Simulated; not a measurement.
# O6WK2Ni, r2SCAN: a self-consistent calculation at fixed positions

Program: an electronic-structure code (development build), plane waves with its own PAW datasets. The cell is a known structure type with other elements put in, at an estimated volume. It was generated, and needn't be a real material.

## Input

Lengths are in Å, energies in eV and positions fractional. Keys for the starting density, mixing and convergence are left out.

```yaml
crystal:
  lattice:
    - [0.0, 4.014547, 4.014547]
    - [4.014547, 0.0, 4.014547]
    - [4.014547, 4.014547, 0.0]
  atoms:
    - { symbol: O, position: [0.77, 0.23, 0.23] }
    - { symbol: O, position: [0.23, 0.77, 0.23] }
    - { symbol: O, position: [0.23, 0.77, 0.77] }
    - { symbol: O, position: [0.77, 0.23, 0.77] }
    - { symbol: O, position: [0.23, 0.23, 0.77] }
    - { symbol: O, position: [0.77, 0.77, 0.23] }
    - { symbol: W, position: [0.0, 0.0, 0.0] }
    - { symbol: K, position: [0.25, 0.25, 0.25] }
    - { symbol: K, position: [0.75, 0.75, 0.75] }
    - { symbol: Ni, position: [0.5, 0.5, 0.5] }
kpoints:
  mp_grid: { grid: [4, 4, 4], shift: [0.0, 0.0, 0.0] }
magnetization:
  spin_polarized: false
scf:
  occupations: { method: gaussian, width: 0.0103 }
  lower_state_search: "off"
hamiltonian:
  pseudopotentials: { kind: paw }
  xc: r2scan
basis:
  ecutwfc: 500
```

## Result

- Free energy: -22738.4195 eV per cell, -2273.8420 eV per atom (its zero depends on the PAW datasets)
- Energy extrapolated to zero smearing: -22738.4195 eV per cell
- Valence electrons: 86
- k-points at the start of the run: 8
- Spin: not polarised

Electrons near each atom are the smooth valence density's integral over a sphere (radii in Å: O 0.95, W 1.40, K 1.40, Ni 1.38). The spheres may overlap, only waves up to 11 Å⁻¹ are summed, and the values aren't ionic charges.

| Atom | Electrons |
|---|---|
| O 1 | 5.71 |
| O 2 | 5.71 |
| O 3 | 5.71 |
| O 4 | 5.71 |
| O 5 | 5.71 |
| O 6 | 5.71 |
| W 7 | 14.20 |
| K 8 | 7.88 |
| K 9 | 7.88 |
| Ni 10 | 17.06 |

Long-wave Fourier components of the smooth valence density, as its integral over the cell times exp(-iG·r), in electrons:

| h k l | d, Å | Re | Im |
|---|---|---|---|
| 0 0 1 | 4.636 | -1.40 | 0.00 |
| 0 1 0 | 4.636 | -1.40 | 0.00 |
| 1 0 0 | 4.636 | -1.40 | 0.00 |
| 1 1 1 | 4.636 | -1.40 | 0.00 |
| 0 1 1 | 4.014 | 22.1 | 0.00 |
| 1 0 1 | 4.014 | 22.1 | 0.00 |
| 1 1 0 | 4.014 | 22.1 | 0.00 |
| 0 1 -1 | 2.839 | 21.1 | 0.00 |
| 1 0 -1 | 2.839 | 21.1 | 0.00 |
| 1 1 2 | 2.839 | 21.1 | 0.00 |
| 1 2 1 | 2.839 | 21.1 | 0.00 |
| 1 -1 0 | 2.839 | 21.1 | 0.00 |
| 2 1 1 | 2.839 | 21.1 | 0.00 |
| 0 1 2 | 2.421 | -7.45 | 0.00 |

This state isn't known to be the ground state.
